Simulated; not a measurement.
# Rh3Sc, PBE with spin-orbit coupling: a self-consistent calculation at fixed positions

Program: an electronic-structure code (development build), plane waves with its own PAW datasets. The cell is strained, with displaced atoms. It was generated, and needn't be a real material.

## Input

Lengths are in Å, energies in eV and positions fractional. Keys for the starting density, mixing and convergence are left out.

```yaml
crystal:
  lattice:
    - [3.77391, -0.027762, -0.033993]
    - [-0.027762, 3.900583, -0.060073]
    - [-0.033993, -0.060073, 3.952752]
  atoms:
    - { symbol: Rh, position: [0.01632, 0.518404, 0.493262], spin: 1, spin_axis: [-0.0086, -0.0152, 0.99985] }
    - { symbol: Rh, position: [0.513865, 0.921599, 0.51405], spin: 1, spin_axis: [-0.0086, -0.0152, 0.99985] }
    - { symbol: Rh, position: [0.488256, 0.48493, 0.017691], spin: 1, spin_axis: [-0.0086, -0.0152, 0.99985] }
    - { symbol: Sc, position: [0.989119, 0.999017, 0.99358] }
kpoints:
  mp_grid: { grid: [5, 5, 5], shift: [0.5, 0.0, 0.0] }
magnetization:
  noncollinear: true
  spin_orbit: true
scf:
  occupations: { method: fermi_dirac, width: 0.0388 }
hamiltonian:
  pseudopotentials: { kind: paw_fr }
  xc: pbe
basis:
  ecutwfc: 420
```

## Result

- Free energy: -21351.6417 eV per cell, -5337.9104 eV per atom (its zero depends on the PAW datasets)
- Energy extrapolated to zero smearing: -21351.6340 eV per cell
- Valence electrons: 62
- k-points at the start of the run: 125
- Spin: spinor wavefunctions, with every site's spin moment under 0.01 μB

Electrons near each atom are the smooth valence density's integral over a sphere (radii in Å: Rh 1.40, Sc 1.40). The spheres may overlap, only waves up to 11 Å⁻¹ are summed, and the values aren't ionic charges.

| Atom | Electrons |
|---|---|
| Rh 1 | 16.53 |
| Rh 2 | 16.55 |
| Rh 3 | 16.47 |
| Sc 4 | 9.99 |

Long-wave Fourier components of the smooth valence density, as the integral over the cell of the density times exp(-iG·r), in electrons:

| h k l | d, Å | Re | Im |
|---|---|---|---|
| 0 0 1 | 3.951 | -5.10 | -0.52 |
| 0 1 0 | 3.899 | -6.46 | 6.36 |
| 1 0 0 | 3.773 | -5.01 | -0.59 |
| 0 1 -1 | 2.819 | -2.37 | -9.45 |
| 1 0 -1 | 2.753 | -3.77 | -0.22 |
| 0 1 1 | 2.733 | -3.26 | -4.16 |
| 1 -1 0 | 2.732 | -2.40 | 5.42 |
| 1 0 1 | 2.705 | -4.14 | -0.12 |
| 1 1 0 | 2.692 | -3.09 | 0.34 |
| 1 1 -1 | 2.260 | 27.0 | 4.05 |
| 1 -1 1 | 2.256 | 26.6 | -5.00 |
| 1 -1 -1 | 2.238 | 27.1 | -3.10 |
| 1 1 1 | 2.190 | 26.7 | 1.99 |
| 0 0 2 | 1.975 | 23.2 | -1.73 |

This state isn't known to be the ground state.
